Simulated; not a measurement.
# Mo2Cl10, PBE: a self-consistent calculation at fixed positions

Program: an electronic-structure code (development build), plane waves with its own PAW datasets. The cell is strained, with displaced atoms. It was generated, and needn't be a real material.

## Input

Lengths are in Å, energies in eV and positions fractional. Keys for the starting density, mixing and convergence are left out.

```yaml
crystal:
  lattice:
    - [3.800764, -0.909666, 5.313598]
    - [-2.802274, 8.391942, -0.125276]
    - [-2.83436, -0.977003, 5.304078]
  atoms:
    - { symbol: Mo, position: [0.70418, 0.722073, 0.928374] }
    - { symbol: Mo, position: [0.292623, 0.312254, 0.162769] }
    - { symbol: Cl, position: [0.342467, 0.547743, 0.219712] }
    - { symbol: Cl, position: [0.693356, 0.437689, 0.735322] }
    - { symbol: Cl, position: [0.870424, 0.641259, 0.11504] }
    - { symbol: Cl, position: [0.102918, 0.338198, 0.895212] }
    - { symbol: Cl, position: [0.479736, 0.685447, 0.706532] }
    - { symbol: Cl, position: [0.503225, 0.267871, 0.296148] }
    - { symbol: Cl, position: [0.066991, 0.824048, 0.619108] }
    - { symbol: Cl, position: [0.958934, 0.191855, 0.435105] }
    - { symbol: Cl, position: [0.679955, 0.960074, 0.09823] }
    - { symbol: Cl, position: [0.291716, 0.065035, 0.911821] }
kpoints:
  mp_grid: { grid: [4, 2, 4], shift: [0.5, 0.0, 0.5] }
magnetization:
  spin_polarized: false
scf:
  occupations: { method: fermi_dirac }
  lower_state_search: "off"
hamiltonian:
  pseudopotentials: { kind: paw }
  xc: pbe
basis:
  ecutwfc: 420
```

## Result

- Free energy: -20712.4180 eV per cell, -1726.0348 eV per atom (its zero depends on the PAW datasets)
- Energy extrapolated to zero smearing: -20712.2572 eV per cell
- Valence electrons: 98
- k-points at the start of the run: 16
- Spin: not polarised

Electrons near each atom are the smooth valence density's integral over a sphere (radii in Å: Mo 1.40, Cl 1.28). The spheres may overlap, only waves up to 11 Å⁻¹ are summed, and the values aren't ionic charges.

| Atom | Electrons |
|---|---|
| Mo 1 | 12.98 |
| Mo 2 | 13.55 |
| Cl 3 | 6.62 |
| Cl 4 | 6.18 |
| Cl 5 | 6.30 |
| Cl 6 | 6.17 |
| Cl 7 | 6.18 |
| Cl 8 | 6.40 |
| Cl 9 | 6.29 |
| Cl 10 | 6.48 |
| Cl 11 | 6.15 |
| Cl 12 | 6.12 |

Long-wave Fourier components of the smooth valence density, as the integral over the cell of the density times exp(-iG·r), in electrons:

| h k l | d, Å | Re | Im |
|---|---|---|---|
| 0 1 0 | 8.267 | -12.4 | -1.97 |
| 1 -1 0 | 5.578 | 27.9 | 2.06 |
| 1 0 0 | 5.488 | -7.34 | -0.67 |
| 0 0 1 | 5.359 | 22.3 | -3.14 |
| 1 0 1 | 5.294 | -17.1 | 7.22 |
| 1 -1 1 | 4.901 | 20.6 | -2.00 |
| 0 1 1 | 4.854 | -20.2 | 6.82 |
| 0 1 -1 | 4.208 | 12.6 | 2.36 |
| 0 2 0 | 4.134 | -18.7 | 1.05 |
| 1 1 1 | 4.117 | -5.94 | 6.03 |
| 1 -2 0 | 4.071 | -8.91 | -2.80 |
| 1 1 0 | 3.967 | -15.1 | -0.77 |
| 1 -2 1 | 3.608 | 12.7 | 0.09 |
| 0 2 1 | 3.550 | -0.56 | 0.11 |

This state isn't known to be the ground state.
